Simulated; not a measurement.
# Tl3Nd, PBE: a self-consistent calculation at fixed positions

Program: an electronic-structure code (development build), plane waves with its own PAW datasets. The cell is a crystal's, with a point defect. It was generated, and needn't be a real material.

## Input

Lengths are in Å, energies in eV and positions fractional. Keys for the starting density, mixing and convergence are left out.

```yaml
crystal:
  lattice:
    - [4.739601, -0.036168, 0.071949]
    - [-0.036168, 4.62042, 0.084311]
    - [0.071949, 0.084311, 4.722911]
  atoms:
    - { symbol: Tl, position: [0.01351, 0.015157, 0.990042] }
    - { symbol: Tl, position: [0.98141, 0.511191, 0.507573] }
    - { symbol: Tl, position: [0.506902, 0.97446, 0.516244] }
    - { symbol: Nd, position: [0.49873, 0.528631, 0.975581], spin: 3.0 }
kpoints:
  mp_grid: { grid: [4, 4, 4], shift: [0.0, 0.5, 0.0] }
magnetization:
  spin_polarized: true
scf:
  occupations: { method: fermi_dirac }
hamiltonian:
  pseudopotentials: { kind: paw }
  xc: pbe
basis:
  ecutwfc: 420
```

## Result

- Free energy: -41664.2054 eV per cell, -10416.0514 eV per atom (its zero depends on the PAW datasets)
- Energy extrapolated to zero smearing: -41664.1198 eV per cell
- Valence electrons: 53
- k-points at the start of the run: 32
- Spin: collinear
- Total spin moment of the cell: about 3.5 μB

Electrons near each atom are the smooth valence density's integral over a sphere (radii in Å: Tl 1.40, Nd 1.40). The spheres may overlap, only waves up to 11 Å⁻¹ are summed, and the values aren't ionic charges. The spin moments are the program's own, from other spheres that don't overlap.

| Atom | Electrons | Spin moment, μB |
|---|---|---|
| Tl 1 | 11.37 | 0.00 |
| Tl 2 | 11.37 | 0.00 |
| Tl 3 | 11.40 | 0.00 |
| Nd 4 | 11.63 | 3.33 |

Long-wave Fourier components of the smooth valence density, as its integral over the cell times exp(-iG·r), in electrons:

| h k l | d, Å | Re | Im |
|---|---|---|---|
| 1 0 0 | 4.737 | -0.22 | 0.66 |
| 0 0 1 | 4.719 | 0.05 | 3.61 |
| 0 1 0 | 4.618 | -0.07 | 3.07 |
| 1 0 1 | 3.396 | 0.30 | -3.09 |
| 0 1 1 | 3.362 | 0.24 | -1.42 |
| 1 -1 0 | 3.334 | -0.14 | 1.60 |
| 1 0 -1 | 3.293 | 0.41 | -0.83 |
| 1 1 0 | 3.280 | -0.50 | -3.86 |
| 0 1 -1 | 3.242 | 0.93 | -0.91 |
| 1 1 1 | 2.755 | 24.5 | -0.75 |
| 1 -1 -1 | 2.729 | 24.0 | 0.68 |
| 1 -1 1 | 2.717 | 23.4 | 1.37 |
| 1 1 -1 | 2.636 | 22.5 | -1.32 |
| 2 0 0 | 2.369 | 19.6 | -0.05 |

This state isn't known to be the ground state. An open f shell has many self-consistent states, and a run often ends in a higher one.
